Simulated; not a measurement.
# Mo6C4Al2, PBE with spin-orbit coupling: a self-consistent calculation at fixed positions

Program: an electronic-structure code (development build), plane waves with its own PAW datasets. The cell is a known structure type with other elements put in, at an estimated volume. It was generated, and needn't be a real material.

## Input

Lengths are in Å, energies in eV and positions fractional. Keys for the starting density, mixing and convergence are left out.

```yaml
crystal:
  lattice:
    - [1.541357, 2.669709, 0.0]
    - [-1.541357, 2.669709, 0.0]
    - [0.0, 0.0, 18.795326]
  atoms:
    - { symbol: Mo, position: [0.0, 0.0, 0.0] }
    - { symbol: Mo, position: [0.0, 0.0, 0.5] }
    - { symbol: C, position: [0.3333, 0.3334, 0.5701] }
    - { symbol: C, position: [0.6666, 0.6667, 0.0701] }
    - { symbol: C, position: [0.3333, 0.3334, 0.9299] }
    - { symbol: C, position: [0.6667, 0.6667, 0.4299] }
    - { symbol: Mo, position: [0.3333, 0.3334, 0.129] }
    - { symbol: Mo, position: [0.6666, 0.6667, 0.629] }
    - { symbol: Mo, position: [0.3333, 0.3334, 0.371] }
    - { symbol: Mo, position: [0.6667, 0.6667, 0.871] }
    - { symbol: Al, position: [0.0, 0.0, 0.25] }
    - { symbol: Al, position: [0.0, 0.0, 0.75] }
kpoints:
  mp_grid: { grid: [7, 7, 1], shift: [0.0, 0.0, 0.5] }
magnetization:
  noncollinear: true
  spin_orbit: true
scf:
  occupations: { method: gaussian, width: 0.026 }
hamiltonian:
  pseudopotentials: { kind: paw_fr }
  xc: pbe
basis:
  ecutwfc: 420
```

## Result

- Free energy: -31822.2333 eV per cell, -2651.8528 eV per atom (its zero depends on the PAW datasets)
- Energy extrapolated to zero smearing: -31822.2285 eV per cell
- Valence electrons: 106
- k-points at the start of the run: 16
- Spin: spinor wavefunctions, with every site's spin moment under 0.01 μB

Electrons near each atom are the smooth valence density's integral over a sphere (radii in Å: Mo 1.40, C 1.06, Al 1.40). The spheres may overlap, only waves up to 11 Å⁻¹ are summed, and the values aren't ionic charges.

| Atom | Electrons |
|---|---|
| Mo 1 | 13.01 |
| Mo 2 | 13.01 |
| C 3 | 4.10 |
| C 4 | 4.10 |
| C 5 | 4.10 |
| C 6 | 4.10 |
| Mo 7 | 12.97 |
| Mo 8 | 12.97 |
| Mo 9 | 12.97 |
| Mo 10 | 12.97 |
| Al 11 | 2.07 |
| Al 12 | 2.07 |

Long-wave Fourier components of the smooth valence density, as its integral over the cell times exp(-iG·r), in electrons:

| h k l | d, Å | Re | Im |
|---|---|---|---|
| 0 0 2 | 9.398 | 28.0 | 0.00 |
| 0 0 4 | 4.699 | -20.8 | 0.00 |
| 0 0 6 | 3.133 | 11.0 | 0.00 |
| 1 0 0 | 2.670 | -3.66 | 0.00 |
| 1 1 0 | 2.670 | -3.66 | 0.00 |
| 0 1 0 | 2.670 | -3.66 | 0.01 |
| 1 0 1 | 2.643 | -13.7 | 0.00 |
| 1 0 -1 | 2.643 | 13.7 | 0.00 |
| 1 1 1 | 2.643 | 13.7 | 0.00 |
| 1 1 -1 | 2.643 | -13.7 | 0.00 |
| 0 1 1 | 2.643 | -13.7 | 0.00 |
| 0 1 -1 | 2.643 | 13.7 | 0.00 |
| 1 1 2 | 2.568 | 10.5 | 0.00 |
| 1 1 -2 | 2.568 | 10.5 | 0.00 |

This state isn't known to be the ground state.
